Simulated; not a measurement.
# Ru2Br4, r2SCAN with spin-orbit coupling: a self-consistent calculation at fixed positions

Program: an electronic-structure code (development build), plane waves with its own PAW datasets. The cell is a known structure type with other elements put in, at an estimated volume. It was generated, and needn't be a real material.

## Input

Lengths are in Å, energies in eV and positions fractional. Keys for the starting density, mixing and convergence are left out.

```yaml
crystal:
  lattice:
    - [6.058443, 0.0, 0.0]
    - [0.0, 6.794345, 0.0]
    - [0.0, 0.0, 3.236178]
  atoms:
    - { symbol: Ru, position: [0.0, 0.0, 0.0] }
    - { symbol: Ru, position: [0.5, 0.5, 0.5] }
    - { symbol: Br, position: [0.1812, 0.359, 0.0] }
    - { symbol: Br, position: [0.8188, 0.641, 0.0] }
    - { symbol: Br, position: [0.6812, 0.141, 0.5] }
    - { symbol: Br, position: [0.3188, 0.859, 0.5] }
kpoints:
  mp_grid: { grid: [3, 3, 6], shift: [0.5, 0.0, 0.5] }
magnetization:
  noncollinear: true
  spin_orbit: true
scf:
  occupations: { method: fermi_dirac }
hamiltonian:
  pseudopotentials: { kind: paw_fr }
  xc: r2scan
basis:
  ecutwfc: 500
```

## Result

- Free energy: -22924.8553 eV per cell, -3820.8092 eV per atom (its zero depends on the PAW datasets)
- Energy extrapolated to zero smearing: -22924.7911 eV per cell
- Valence electrons: 60
- k-points at the start of the run: 12
- Spin: spinor wavefunctions, with every site's spin moment under 0.01 μB

Electrons near each atom are the smooth valence density's integral over a sphere (radii in Å: Ru 1.40, Br 1.40). The spheres may overlap, only waves up to 11 Å⁻¹ are summed, and the values aren't ionic charges.

| Atom | Electrons |
|---|---|
| Ru 1 | 14.76 |
| Ru 2 | 14.76 |
| Br 3 | 6.12 |
| Br 4 | 6.12 |
| Br 5 | 6.12 |
| Br 6 | 6.12 |

Long-wave Fourier components of the smooth valence density, as its integral over the cell times exp(-iG·r), in electrons:

| h k l | d, Å | Re | Im |
|---|---|---|---|
| 1 1 0 | 4.522 | 20.1 | 0.00 |
| 1 -1 0 | 4.522 | 20.1 | 0.00 |
| 0 2 0 | 3.397 | 18.5 | 0.00 |
| 2 0 0 | 3.029 | 11.9 | 0.00 |
| 1 2 0 | 2.963 | 9.76 | 0.00 |
| 1 -2 0 | 2.963 | -9.76 | 0.00 |
| 0 1 1 | 2.922 | 12.0 | 0.00 |
| 0 1 -1 | 2.922 | 12.0 | 0.00 |
| 1 0 1 | 2.854 | 22.6 | 0.00 |
| 1 0 -1 | 2.854 | 22.6 | 0.00 |
| 2 1 0 | 2.767 | -5.63 | 0.00 |
| 2 -1 0 | 2.767 | 5.63 | 0.00 |
| 1 1 1 | 2.632 | -5.99 | 0.00 |
| 1 1 -1 | 2.632 | -5.99 | 0.00 |

A later search on this cell and these settings reached a state 8.2 meV per atom lower, so the state above isn't the ground state.
